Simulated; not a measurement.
# PSn, a composed functional: a self-consistent calculation at fixed positions

Program: an electronic-structure code (development build), plane waves with its own PAW datasets. The cell is a known structure type with other elements put in, at an estimated volume. It was generated, and needn't be a real material.

## Input

Lengths are in Å, energies in eV and positions fractional. Keys for the starting density, mixing and convergence are left out.

```yaml
crystal:
  lattice:
    - [0.0, 3.833272, 0.0]
    - [3.833272, 0.0, 0.0]
    - [1.916636, 1.916636, -3.008834]
  atoms:
    - { symbol: P, position: [0.414, 0.414, 0.172] }
    - { symbol: Sn, position: [0.0, 0.0, 0.0] }
kpoints:
  mp_grid: { grid: [6, 6, 6], shift: [0.0, 0.0, 0.5] }
magnetization:
  spin_polarized: false
scf:
  occupations: { method: fermi_dirac, width: 0.0111 }
  lower_state_search: "off"
hamiltonian:
  pseudopotentials: { kind: paw }
  xc: { exchange: { rpbe: 0.32, b88: 0.68 }, correlation: pbe }
basis:
  ecutwfc: 420
```

## Result

- Free energy: -6799.3414 eV per cell, -3399.6707 eV per atom (its zero depends on the PAW datasets)
- Energy extrapolated to zero smearing: -6799.3411 eV per cell
- Valence electrons: 19
- k-points at the start of the run: 28
- Spin: not polarised

Electrons near each atom are the smooth valence density's integral over a sphere (radii in Å: P 1.39, Sn 1.40). The spheres may overlap, only waves up to 11 Å⁻¹ are summed, and the values aren't ionic charges.

| Atom | Electrons |
|---|---|
| P 1 | 4.51 |
| Sn 2 | 12.25 |

Long-wave Fourier components of the smooth valence density, as its integral over the cell times exp(-iG·r), in electrons:

| h k l | d, Å | Re | Im |
|---|---|---|---|
| 0 1 0 | 3.233 | 6.85 | -1.06 |
| 0 1 1 | 3.233 | 6.85 | 1.06 |
| 1 0 0 | 3.233 | 6.85 | -1.06 |
| 1 0 1 | 3.233 | 6.85 | 1.06 |
| 0 0 1 | 3.009 | 8.99 | -1.64 |
| 1 1 1 | 2.711 | 8.79 | 0.00 |
| 1 -1 0 | 2.711 | 8.79 | 0.00 |
| 1 1 0 | 2.014 | 5.41 | 0.26 |
| 1 1 2 | 2.014 | 5.41 | -0.26 |
| 1 -1 1 | 2.014 | 5.41 | -0.26 |
| 1 -1 -1 | 2.014 | 5.41 | 0.26 |
| 0 2 1 | 1.917 | 5.09 | 0.00 |
| 2 0 1 | 1.917 | 5.09 | 0.00 |
| 0 1 2 | 1.777 | 4.38 | -0.02 |

This state isn't known to be the ground state.
